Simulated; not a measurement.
# Nd2Pd2P2, a composed functional: a self-consistent calculation at fixed positions

Program: an electronic-structure code (development build), plane waves with its own PAW datasets. The cell is strained, with displaced atoms. It was generated, and needn't be a real material.

## Input

Lengths are in Å, energies in eV and positions fractional. Keys for the starting density, mixing and convergence are left out.

```yaml
crystal:
  lattice:
    - [2.078108, 3.515219, 0.020451]
    - [-2.136637, 3.549011, 0.024888]
    - [-0.008074, 0.04763, 7.390722]
  atoms:
    - { symbol: Nd, position: [0.002574, 0.990014, 0.509785] }
    - { symbol: Nd, position: [0.982201, 0.988562, 0.001663] }
    - { symbol: Pd, position: [0.668055, 0.650407, 0.754852] }
    - { symbol: Pd, position: [0.321304, 0.341198, 0.248275] }
    - { symbol: P, position: [0.340739, 0.348603, 0.747429] }
    - { symbol: P, position: [0.668674, 0.656526, 0.254758] }
kpoints:
  mp_grid: { grid: [5, 5, 3], shift: [0.5, 0.0, 0.0] }
magnetization:
  spin_polarized: false
scf:
  occupations: { method: fermi_dirac }
  lower_state_search: standard
hamiltonian:
  pseudopotentials: { kind: paw }
  xc: { exchange: r2scan, correlation: pbe }
basis:
  ecutwfc: 500
```

## Result

- Free energy: -30179.5751 eV per cell, -5029.9292 eV per atom (its zero depends on the PAW datasets)
- Energy extrapolated to zero smearing: -30179.2210 eV per cell
- Valence electrons: 74
- k-points at the start of the run: 38
- Spin: not polarised

Electrons near each atom are the smooth valence density's integral over a sphere (radii in Å: Nd 1.40, Pd 1.40, P 1.39). The spheres may overlap, only waves up to 11 Å⁻¹ are summed, and the values aren't ionic charges.

| Atom | Electrons |
|---|---|
| Nd 1 | 11.60 |
| Nd 2 | 11.60 |
| Pd 3 | 17.74 |
| Pd 4 | 17.68 |
| P 5 | 5.05 |
| P 6 | 4.97 |

Long-wave Fourier components of the smooth valence density, as its integral over the cell times exp(-iG·r), in electrons:

| h k l | d, Å | Re | Im |
|---|---|---|---|
| 0 0 1 | 7.390 | 0.51 | 0.60 |
| 0 0 2 | 3.695 | -15.7 | -0.60 |
| 0 1 0 | 3.645 | -1.84 | 0.75 |
| 1 0 0 | 3.593 | 1.06 | 0.43 |
| 1 1 0 | 3.531 | 1.22 | 1.19 |
| 0 1 1 | 3.280 | -17.2 | 0.01 |
| 0 1 -1 | 3.258 | 16.7 | 0.46 |
| 1 0 1 | 3.238 | -18.4 | 0.63 |
| 1 0 -1 | 3.225 | 18.0 | 1.58 |
| 1 1 1 | 3.203 | 17.5 | 2.62 |
| 1 1 -1 | 3.171 | -18.0 | -1.08 |
| 0 1 2 | 2.606 | 22.9 | -0.01 |
| 0 1 -2 | 2.584 | 24.1 | 2.02 |
| 1 0 2 | 2.582 | 20.3 | -0.18 |

This state isn't known to be the ground state.
